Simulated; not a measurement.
# Si4Hf4Pt4, r2SCAN: a self-consistent calculation at fixed positions

Program: an electronic-structure code (development build), plane waves with its own PAW datasets. The cell is strained, with displaced atoms. It was generated, and needn't be a real material.

## Input

Lengths are in Å, energies in eV and positions fractional. Keys for the starting density, mixing and convergence are left out.

```yaml
crystal:
  lattice:
    - [6.779863, -0.108453, 0.013794]
    - [-0.064303, 3.860837, -0.054012]
    - [0.01581, -0.104408, 7.497133]
  atoms:
    - { symbol: Si, position: [0.767153, 0.241688, 0.612186] }
    - { symbol: Si, position: [0.735343, 0.741599, 0.119077] }
    - { symbol: Si, position: [0.265405, 0.289547, 0.880704] }
    - { symbol: Si, position: [0.24567, 0.767551, 0.37202] }
    - { symbol: Hf, position: [0.030628, 0.238697, 0.178046] }
    - { symbol: Hf, position: [0.478881, 0.751708, 0.680298] }
    - { symbol: Hf, position: [0.545051, 0.251416, 0.319253] }
    - { symbol: Hf, position: [0.976239, 0.747183, 0.816477] }
    - { symbol: Pt, position: [0.148756, 0.261641, 0.573932] }
    - { symbol: Pt, position: [0.354133, 0.755691, 0.059437] }
    - { symbol: Pt, position: [0.655428, 0.245714, 0.931147] }
    - { symbol: Pt, position: [0.840938, 0.726651, 0.425495] }
kpoints:
  mp_grid: { grid: [3, 5, 3], shift: [0.5, 0.0, 0.5] }
magnetization:
  spin_polarized: false
scf:
  occupations: { method: fermi_dirac, width: 0.0324 }
  lower_state_search: "off"
hamiltonian:
  pseudopotentials: { kind: paw }
  xc: r2scan
basis:
  ecutwfc: 500
```

## Result

- Free energy: -115648.8005 eV per cell, -9637.4000 eV per atom (its zero depends on the PAW datasets)
- Energy extrapolated to zero smearing: -115648.7976 eV per cell
- Valence electrons: 192
- k-points at the start of the run: 23
- Spin: not polarised

Electrons near each atom are the smooth valence density's integral over a sphere (radii in Å: Si 1.40, Hf 1.40, Pt 1.40). The spheres may overlap, only waves up to 11 Å⁻¹ are summed, and the values aren't ionic charges.

| Atom | Electrons |
|---|---|
| Si 1 | 3.95 |
| Si 2 | 3.97 |
| Si 3 | 4.01 |
| Si 4 | 3.75 |
| Hf 5 | 23.95 |
| Hf 6 | 23.95 |
| Hf 7 | 24.02 |
| Hf 8 | 23.95 |
| Pt 9 | 17.25 |
| Pt 10 | 17.33 |
| Pt 11 | 17.29 |
| Pt 12 | 17.34 |

Long-wave Fourier components of the smooth valence density, as the integral over the cell of the density times exp(-iG·r), in electrons:

| h k l | d, Å | Re | Im |
|---|---|---|---|
| 0 0 1 | 7.495 | 0.83 | 0.93 |
| 1 0 0 | 6.777 | -0.26 | 3.63 |
| 1 0 1 | 5.035 | 7.95 | -2.17 |
| 1 0 -1 | 5.018 | 2.02 | -2.44 |
| 0 1 0 | 3.858 | -1.22 | -0.04 |
| 0 0 2 | 3.748 | -17.0 | 0.19 |
| 0 1 -1 | 3.470 | 46.8 | 1.01 |
| 1 -1 0 | 3.401 | -2.20 | 0.78 |
| 0 1 1 | 3.392 | -40.5 | -1.14 |
| 2 0 0 | 3.389 | 47.0 | -6.56 |
| 1 1 0 | 3.307 | 0.31 | -2.76 |
| 1 0 2 | 3.284 | -36.3 | -2.43 |
| 1 0 -2 | 3.275 | 32.5 | -0.51 |
| 1 -1 1 | 3.128 | -24.8 | 0.39 |

This state isn't known to be the ground state.
